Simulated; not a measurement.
# Cr4O6, PBE +U: a self-consistent calculation at fixed positions

Program: an electronic-structure code (development build), plane waves with its own PAW datasets. The cell matches entry 1011067 of the Crystallography Open Database, at 1.000 times its volume per atom.

## Input

Lengths are in Å, energies in eV and positions fractional. Keys for the starting density, mixing and convergence are left out.

```yaml
crystal:
  lattice:
    - [5.35, 0.0, 0.0]
    - [3.06863, 4.38246, 0.0]
    - [3.06863, 1.59743, 4.08096]
  atoms:
    - { symbol: Cr, position: [0.1, 0.1, 0.1], spin: 3.0 }
    - { symbol: Cr, position: [0.4, 0.4, 0.4], spin: 3.0 }
    - { symbol: Cr, position: [0.9, 0.9, 0.9], spin: 3.0 }
    - { symbol: Cr, position: [0.6, 0.6, 0.6], spin: -3.0 }
    - { symbol: O, position: [0.7, 0.8, 0.25] }
    - { symbol: O, position: [0.25, 0.7, 0.8] }
    - { symbol: O, position: [0.8, 0.25, 0.7] }
    - { symbol: O, position: [0.3, 0.2, 0.75] }
    - { symbol: O, position: [0.75, 0.3, 0.2] }
    - { symbol: O, position: [0.2, 0.75, 0.3] }
kpoints:
  mp_grid: { grid: [5, 5, 5], shift: [0.5, 0.5, 0.5] }
magnetization:
  spin_polarized: true
scf:
  occupations: { method: cold, width: 0.0118 }
hamiltonian:
  pseudopotentials: { kind: paw }
  xc: pbe
  hubbard: { projectors: atomic, sites: [{ species: Cr, l: d, u_eff: 2.99 }] }
basis:
  ecutwfc: 420
```

## Result

- Free energy: -16876.0017 eV per cell, -1687.6002 eV per atom (its zero depends on the PAW datasets)
- Energy extrapolated to zero smearing: -16876.0018 eV per cell
- Valence electrons: 92
- k-points at the start of the run: 23
- Spin: collinear
- Total spin moment of the cell: about 0.0 μB

Electrons near each atom are the smooth valence density's integral over a sphere (radii in Å: Cr 1.40, O 0.95). The spheres may overlap, only waves up to 11 Å⁻¹ are summed, and the values aren't ionic charges. The spin moments are the program's own, from other spheres that don't overlap.

| Atom | Electrons | Spin moment, μB |
|---|---|---|
| Cr 1 | 18.86 | -0.85 |
| Cr 2 | 18.86 | 0.85 |
| Cr 3 | 18.86 | 0.85 |
| Cr 4 | 18.86 | -0.85 |
| O 5 | 6.55 | 0.00 |
| O 6 | 6.55 | 0.00 |
| O 7 | 6.55 | 0.00 |
| O 8 | 6.55 | 0.00 |
| O 9 | 6.55 | 0.00 |
| O 10 | 6.55 | 0.00 |

Long-wave Fourier components of the smooth valence density, as its integral over the cell times exp(-iG·r), in electrons:

| h k l | d, Å | Re | Im |
|---|---|---|---|
| 0 1 1 | 3.620 | 21.9 | 0.00 |
| 1 0 1 | 3.620 | 21.9 | 0.00 |
| 1 1 0 | 3.620 | 21.9 | 0.00 |
| 1 2 1 | 2.659 | -35.3 | 0.00 |
| 1 1 2 | 2.659 | -35.3 | 0.00 |
| 2 1 1 | 2.659 | -35.3 | 0.00 |
| 1 0 -1 | 2.470 | 24.6 | 0.00 |
| 1 -1 0 | 2.470 | 24.6 | 0.00 |
| 0 1 -1 | 2.470 | 24.6 | 0.00 |
| 2 2 2 | 2.263 | -45.6 | 0.00 |
| 0 1 2 | 2.168 | -8.27 | 0.00 |
| 0 2 1 | 2.168 | 8.27 | 0.00 |
| 1 0 2 | 2.168 | 8.27 | 0.00 |
| 1 2 0 | 2.168 | -8.27 | 0.00 |

This state isn't known to be the ground state.
